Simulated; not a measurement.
# CoTiAg2S4, a composed functional: a self-consistent calculation at fixed positions

Program: an electronic-structure code (development build), plane waves with its own PAW datasets. The cell is a known structure type with other elements put in, at an estimated volume. It was generated, and needn't be a real material.

## Input

Lengths are in Å, energies in eV and positions fractional. Keys for the starting density, mixing and convergence are left out.

```yaml
crystal:
  lattice:
    - [0.0, 5.6730361, 0.0]
    - [5.6730361, 0.0, 0.0]
    - [2.83651805, 2.83651805, -5.41606958]
  atoms:
    - { symbol: Co, position: [0.0, 0.0, 0.0] }
    - { symbol: Ti, position: [0.5, 0.5, 0.0] }
    - { symbol: Ag, position: [0.25, 0.75, 0.5] }
    - { symbol: Ag, position: [0.75, 0.25, 0.5] }
    - { symbol: S, position: [0.377, 0.377, 0.736] }
    - { symbol: S, position: [0.623, 0.113, 0.264] }
    - { symbol: S, position: [0.887, 0.887, 0.736] }
    - { symbol: S, position: [0.113, 0.623, 0.264] }
kpoints:
  mp_grid: { grid: [4, 4, 4], shift: [0.0, 0.0, 0.0] }
magnetization:
  spin_polarized: false
scf:
  occupations: { method: fermi_dirac }
  lower_state_search: "off"
hamiltonian:
  pseudopotentials: { kind: paw }
  xc: { exchange: r2scan, correlation: pbesol }
basis:
  ecutwfc: 500
```

## Result

- Free energy: -26505.2632 eV per cell, -3313.1579 eV per atom (its zero depends on the PAW datasets)
- Energy extrapolated to zero smearing: -26505.1114 eV per cell
- Valence electrons: 91
- k-points at the start of the run: 13
- Spin: not polarised

Electrons near each atom are the smooth valence density's integral over a sphere (radii in Å: Co 1.39, Ti 1.40, Ag 1.40, S 1.32). The spheres may overlap, only waves up to 11 Å⁻¹ are summed, and the values aren't ionic charges.

| Atom | Electrons |
|---|---|
| Co 1 | 16.20 |
| Ti 2 | 10.55 |
| Ag 3 | 18.29 |
| Ag 4 | 18.29 |
| S 5 | 5.47 |
| S 6 | 5.47 |
| S 7 | 5.47 |
| S 8 | 5.47 |

Long-wave Fourier components of the smooth valence density, as its integral over the cell times exp(-iG·r), in electrons:

| h k l | d, Å | Re | Im |
|---|---|---|---|
| 0 0 1 | 5.416 | -9.57 | 0.00 |
| 0 1 0 | 5.026 | 5.81 | 0.00 |
| 0 1 1 | 5.026 | 5.81 | 0.00 |
| 1 0 0 | 5.026 | 5.81 | 0.00 |
| 1 0 1 | 5.026 | 5.81 | 0.00 |
| 1 1 1 | 4.011 | -7.11 | 0.00 |
| 1 -1 0 | 4.011 | -7.11 | 0.00 |
| 1 1 0 | 3.224 | 47.0 | 11.8 |
| 1 1 2 | 3.224 | 47.0 | -11.8 |
| 1 -1 1 | 3.224 | 47.0 | 11.8 |
| 1 -1 -1 | 3.224 | 47.0 | -11.8 |
| 0 1 2 | 3.046 | 5.11 | 0.00 |
| 0 1 -1 | 3.046 | 5.11 | 0.00 |
| 1 0 2 | 3.046 | 5.11 | 0.00 |

This state isn't known to be the ground state.
